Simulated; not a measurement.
# Eu10Sb6, a composed functional: a self-consistent calculation at fixed positions

Program: an electronic-structure code (development build), plane waves with its own PAW datasets. The cell matches entry 4002406 of the Crystallography Open Database, at 1.023 times its volume per atom.

## Input

Lengths are in Å, energies in eV and positions fractional. Keys for the starting density, mixing and convergence are left out.

```yaml
crystal:
  lattice:
    - [9.49129005, 0.0, 0.0]
    - [-4.74564502, 8.21970126, 0.0]
    - [0.0, 0.0, 7.26829474]
  atoms:
    - { symbol: Eu, position: [0.25381, 0.0, 0.25] }
    - { symbol: Eu, position: [0.25381, 0.25381, 0.75] }
    - { symbol: Eu, position: [0.0, 0.25381, 0.25] }
    - { symbol: Eu, position: [0.74619, 0.0, 0.75] }
    - { symbol: Eu, position: [0.74619, 0.74619, 0.25] }
    - { symbol: Eu, position: [0.0, 0.74619, 0.75] }
    - { symbol: Eu, position: [0.3333, 0.6667, 0.0] }
    - { symbol: Eu, position: [0.6666, 0.3333, 0.5] }
    - { symbol: Eu, position: [0.6667, 0.3333, 0.0] }
    - { symbol: Eu, position: [0.3334, 0.6667, 0.5] }
    - { symbol: Sb, position: [0.6104, 0.0, 0.25] }
    - { symbol: Sb, position: [0.6104, 0.6104, 0.75] }
    - { symbol: Sb, position: [0.0, 0.6104, 0.25] }
    - { symbol: Sb, position: [0.3896, 0.0, 0.75] }
    - { symbol: Sb, position: [0.3896, 0.3896, 0.25] }
    - { symbol: Sb, position: [0.0, 0.3896, 0.75] }
kpoints:
  mp_grid: { grid: [3, 3, 3], shift: [0.0, 0.0, 0.5] }
magnetization:
  spin_polarized: false
scf:
  occupations: { method: gaussian, width: 0.0681 }
  lower_state_search: "off"
hamiltonian:
  pseudopotentials: { kind: paw }
  xc: { exchange: slater, correlation: none }
basis:
  ecutwfc: 420
```

## Result

- Free energy: -121114.5631 eV per cell, -7569.6602 eV per atom (its zero depends on the PAW datasets)
- Energy extrapolated to zero smearing: -121113.7727 eV per cell
- Valence electrons: 260
- k-points at the start of the run: 10
- Spin: not polarised

Electrons near each atom are the smooth valence density's integral over a sphere (radii in Å: Eu 1.40, Sb 1.40). The spheres may overlap, only waves up to 11 Å⁻¹ are summed, and the values aren't ionic charges.

| Atom | Electrons |
|---|---|
| Eu 1 | 14.63 |
| Eu 2 | 14.63 |
| Eu 3 | 14.63 |
| Eu 4 | 14.63 |
| Eu 5 | 14.63 |
| Eu 6 | 14.63 |
| Eu 7 | 14.66 |
| Eu 8 | 14.66 |
| Eu 9 | 14.66 |
| Eu 10 | 14.66 |
| Sb 11 | 13.11 |
| Sb 12 | 13.11 |
| Sb 13 | 13.11 |
| Sb 14 | 13.11 |
| Sb 15 | 13.11 |
| Sb 16 | 13.11 |

Long-wave Fourier components of the smooth valence density, as its integral over the cell times exp(-iG·r), in electrons:

| h k l | d, Å | Re | Im |
|---|---|---|---|
| 0 1 0 | 8.220 | -16.3 | 0.00 |
| 1 -1 0 | 8.220 | -16.4 | 0.00 |
| 1 0 0 | 8.220 | -16.4 | 0.00 |
| 1 -2 0 | 4.746 | -7.32 | 0.00 |
| 1 1 0 | 4.746 | -7.32 | 0.00 |
| 2 -1 0 | 4.746 | -7.32 | 0.00 |
| 0 2 0 | 4.110 | -17.8 | 0.00 |
| 2 -2 0 | 4.110 | -17.8 | 0.00 |
| 2 0 0 | 4.110 | -17.8 | 0.00 |
| 1 1 1 | 3.974 | 0.91 | 0.00 |
| 1 1 -1 | 3.974 | -0.91 | 0.00 |
| 1 -2 1 | 3.974 | 0.91 | 0.00 |
| 1 -2 -1 | 3.974 | -0.91 | 0.00 |
| 2 -1 1 | 3.974 | -0.91 | 0.00 |

This state isn't known to be the ground state.
